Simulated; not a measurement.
# Ge2Mn2Ca, r2SCAN +U: a self-consistent calculation at fixed positions

Program: an electronic-structure code (development build), plane waves with its own PAW datasets. The cell matches entry 7222693 of the Crystallography Open Database, at 0.986 times its volume per atom.

## Input

Lengths are in Å, energies in eV and positions fractional. Keys for the starting density, mixing and convergence are left out.

```yaml
crystal:
  lattice:
    - [0.0, 4.149925, 0.0]
    - [4.149925, 0.0, 0.0]
    - [2.074963, 2.074963, -5.413811]
  atoms:
    - { symbol: Ge, position: [0.381, 0.381, 0.238] }
    - { symbol: Ge, position: [0.619, 0.619, 0.762] }
    - { symbol: Mn, position: [0.75, 0.25, 0.5], spin: 4.5 }
    - { symbol: Mn, position: [0.25, 0.75, 0.5], spin: -4.5 }
    - { symbol: Ca, position: [0.0, 0.0, 0.0] }
kpoints:
  mp_grid: { grid: [5, 5, 4], shift: [0.5, 0.5, 0.5] }
magnetization:
  spin_polarized: true
  magnetic_field: -4.13
scf:
  occupations: { method: gaussian, width: 0.0253 }
  lower_state_search: "off"
hamiltonian:
  pseudopotentials: { kind: paw }
  xc: r2scan
  hubbard:
    projectors: all-electron-ortho-atomic
    sites: [{ l: d, u_eff: 1.96, site: 2 }, { l: d, u_eff: 1.96, site: 3 }]
basis:
  ecutwfc: 500
```

## Result

- Free energy: -18236.4565 eV per cell, -3647.2913 eV per atom (its zero depends on the PAW datasets)
- Energy extrapolated to zero smearing: -18236.4565 eV per cell
- Valence electrons: 68
- k-points at the start of the run: 30
- Spin: collinear
- Total spin moment of the cell: about 0.0 μB

Electrons near each atom are the smooth valence density's integral over a sphere (radii in Å: Ge 1.40, Mn 1.40, Ca 1.40). The spheres may overlap, only waves up to 11 Å⁻¹ are summed, and the values aren't ionic charges. The spin moments are the program's own, from other spheres that don't overlap.

| Atom | Electrons | Spin moment, μB |
|---|---|---|
| Ge 1 | 13.29 | 0.00 |
| Ge 2 | 13.29 | 0.00 |
| Mn 3 | 14.38 | 3.96 |
| Mn 4 | 14.38 | -3.96 |
| Ca 5 | 8.47 | 0.00 |

Long-wave Fourier components of the smooth valence density, as its integral over the cell times exp(-iG·r), in electrons:

| h k l | d, Å | Re | Im |
|---|---|---|---|
| 0 0 1 | 5.414 | -16.5 | 0.00 |
| 0 1 0 | 3.875 | -9.49 | 0.00 |
| 0 1 1 | 3.875 | -9.49 | 0.00 |
| 1 0 0 | 3.875 | -9.49 | 0.00 |
| 1 0 1 | 3.875 | -9.49 | 0.00 |
| 1 1 1 | 2.934 | 4.18 | 0.00 |
| 1 -1 0 | 2.934 | 4.18 | 0.00 |
| 0 1 -1 | 2.723 | 16.6 | 0.00 |
| 1 0 -1 | 2.723 | 16.6 | 0.00 |
| 0 1 2 | 2.723 | 16.6 | 0.00 |
| 1 0 2 | 2.723 | 16.6 | 0.00 |
| 0 0 2 | 2.707 | 6.20 | 0.00 |
| 1 1 0 | 2.580 | 24.9 | 0.00 |
| 1 -1 1 | 2.580 | 24.9 | 0.00 |

This state isn't known to be the ground state.
